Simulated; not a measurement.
# Mg2Ga4Ge, a composed functional: a self-consistent calculation at fixed positions

Program: an electronic-structure code (development build), plane waves with its own PAW datasets. The cell is a crystal's, with a point defect. It was generated, and needn't be a real material.

## Input

Lengths are in Å, energies in eV and positions fractional. Keys for the starting density, mixing and convergence are left out.

```yaml
crystal:
  lattice:
    - [4.705721, -0.150435, 0.01419]
    - [-2.483141, 4.099958, 0.051066]
    - [0.022813, 0.107967, 7.589418]
  atoms:
    - { symbol: Mg, position: [0.03762, 0.032249, 0.261764] }
    - { symbol: Mg, position: [0.012256, 0.004577, 0.744921] }
    - { symbol: Ga, position: [0.337675, 0.67947, 0.441123] }
    - { symbol: Ga, position: [0.676852, 0.341674, 0.924723] }
    - { symbol: Ga, position: [0.356788, 0.728178, 0.03086] }
    - { symbol: Ga, position: [0.64897, 0.324075, 0.530097] }
    - { symbol: Ge, position: [0.672739, 0.400739, 0.27139] }
kpoints:
  mp_grid: { grid: [5, 5, 3], shift: [0.0, 0.0, 0.5] }
magnetization:
  spin_polarized: false
scf:
  occupations: { method: fermi_dirac, width: 0.0276 }
  lower_state_search: "off"
hamiltonian:
  pseudopotentials: { kind: paw }
  xc: { exchange: { b88: 0.5, rpbe: 0.5 }, correlation: pbe }
basis:
  ecutwfc: 420
```

## Result

- Free energy: -23315.5392 eV per cell, -3330.7913 eV per atom (its zero depends on the PAW datasets)
- Energy extrapolated to zero smearing: -23315.5344 eV per cell
- Valence electrons: 86
- k-points at the start of the run: 38
- Spin: not polarised

Electrons near each atom are the smooth valence density's integral over a sphere (radii in Å: Mg 1.40, Ga 1.40, Ge 1.40). The spheres may overlap, only waves up to 11 Å⁻¹ are summed, and the values aren't ionic charges.

| Atom | Electrons |
|---|---|
| Mg 1 | 9.02 |
| Mg 2 | 8.71 |
| Ga 3 | 11.87 |
| Ga 4 | 11.94 |
| Ga 5 | 11.84 |
| Ga 6 | 12.47 |
| Ge 7 | 13.49 |

Long-wave Fourier components of the smooth valence density, as its integral over the cell times exp(-iG·r), in electrons:

| h k l | d, Å | Re | Im |
|---|---|---|---|
| 0 0 1 | 7.587 | -3.23 | -11.8 |
| 1 -1 0 | 4.175 | -8.73 | -14.0 |
| 0 1 0 | 4.017 | -9.66 | -6.69 |
| 1 0 0 | 3.946 | -12.3 | 8.05 |
| 0 0 2 | 3.793 | 6.34 | 11.1 |
| 1 -1 -1 | 3.671 | -1.95 | 0.30 |
| 1 -1 1 | 3.644 | -2.81 | 3.38 |
| 0 1 1 | 3.594 | 5.71 | 10.8 |
| 1 0 1 | 3.531 | -1.39 | 4.25 |
| 0 1 -1 | 3.509 | -0.57 | -3.61 |
| 1 0 -1 | 3.472 | 2.46 | -5.76 |
| 1 -1 -2 | 2.819 | -31.0 | 12.0 |
| 0 1 2 | 2.799 | -13.7 | 3.09 |
| 1 -1 2 | 2.796 | -24.5 | 6.26 |

This state isn't known to be the ground state.
